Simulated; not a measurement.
# Sm2Sn6, r2SCAN: a self-consistent calculation at fixed positions

Program: an electronic-structure code (development build), plane waves with its own PAW datasets. The cell matches entry 1541118 of the Crystallography Open Database, at 0.984 times its volume per atom.

## Input

Lengths are in Å, energies in eV and positions fractional. Keys for the starting density, mixing and convergence are left out.

```yaml
crystal:
  lattice:
    - [4.65245169, 0.0, 0.0]
    - [0.0, 4.65245169, 0.0]
    - [0.0, 0.0, 9.30490339]
  atoms:
    - { symbol: Sm, position: [0.0, 0.0, 0.0], spin: 5.0 }
    - { symbol: Sm, position: [0.0, 0.0, 0.5], spin: -5.0 }
    - { symbol: Sn, position: [0.0, 0.5, 0.25] }
    - { symbol: Sn, position: [0.0, 0.5, 0.75] }
    - { symbol: Sn, position: [0.5, 0.0, 0.25] }
    - { symbol: Sn, position: [0.5, 0.0, 0.75] }
    - { symbol: Sn, position: [0.5, 0.5, 0.0] }
    - { symbol: Sn, position: [0.5, 0.5, 0.5] }
kpoints:
  mp_grid: { grid: [4, 4, 2], shift: [0.0, 0.0, 0.5] }
magnetization:
  spin_polarized: true
scf:
  occupations: { method: fermi_dirac }
hamiltonian:
  pseudopotentials: { kind: paw }
  xc: r2scan
basis:
  ecutwfc: 500
```

## Result

- Free energy: -52752.2347 eV per cell, -6594.0293 eV per atom (its zero depends on the PAW datasets)
- Energy extrapolated to zero smearing: -52752.1387 eV per cell
- Valence electrons: 116
- k-points at the start of the run: 16 (the crystal's symmetry wasn't imposed)
- Spin: collinear
- Total spin moment of the cell: about 0.0 μB

Electrons near each atom are the smooth valence density's integral over a sphere (radii in Å: Sm 1.40, Sn 1.40). The spheres may overlap, only waves up to 11 Å⁻¹ are summed, and the values aren't ionic charges. The spin moments are the program's own, from other spheres that don't overlap.

| Atom | Electrons | Spin moment, μB |
|---|---|---|
| Sm 1 | 13.81 | 5.67 |
| Sm 2 | 13.81 | -5.67 |
| Sn 3 | 12.26 | 0.00 |
| Sn 4 | 12.26 | 0.00 |
| Sn 5 | 12.25 | 0.00 |
| Sn 6 | 12.25 | 0.00 |
| Sn 7 | 12.26 | 0.01 |
| Sn 8 | 12.26 | -0.01 |

Long-wave Fourier components of the smooth valence density, as its integral over the cell times exp(-iG·r), in electrons:

| h k l | d, Å | Re | Im |
|---|---|---|---|
| 0 0 2 | 4.652 | 2.26 | 0.00 |
| 0 1 0 | 4.652 | 2.28 | 0.00 |
| 1 0 0 | 4.652 | 2.29 | 0.00 |
| 0 1 2 | 3.290 | 1.24 | 0.00 |
| 0 1 -2 | 3.290 | 1.24 | 0.00 |
| 1 0 2 | 3.290 | 1.23 | 0.00 |
| 1 0 -2 | 3.290 | 1.23 | 0.00 |
| 1 1 0 | 3.290 | 1.24 | 0.00 |
| 1 -1 0 | 3.290 | 1.24 | 0.00 |
| 1 1 2 | 2.686 | 59.6 | 0.00 |
| 1 1 -2 | 2.686 | 59.6 | 0.00 |
| 1 -1 2 | 2.686 | 59.6 | 0.00 |
| 1 -1 -2 | 2.686 | 59.6 | 0.00 |
| 0 0 4 | 2.326 | 50.6 | 0.00 |

This state isn't known to be the ground state. An open f shell has many self-consistent states, and a run often ends in a higher one.
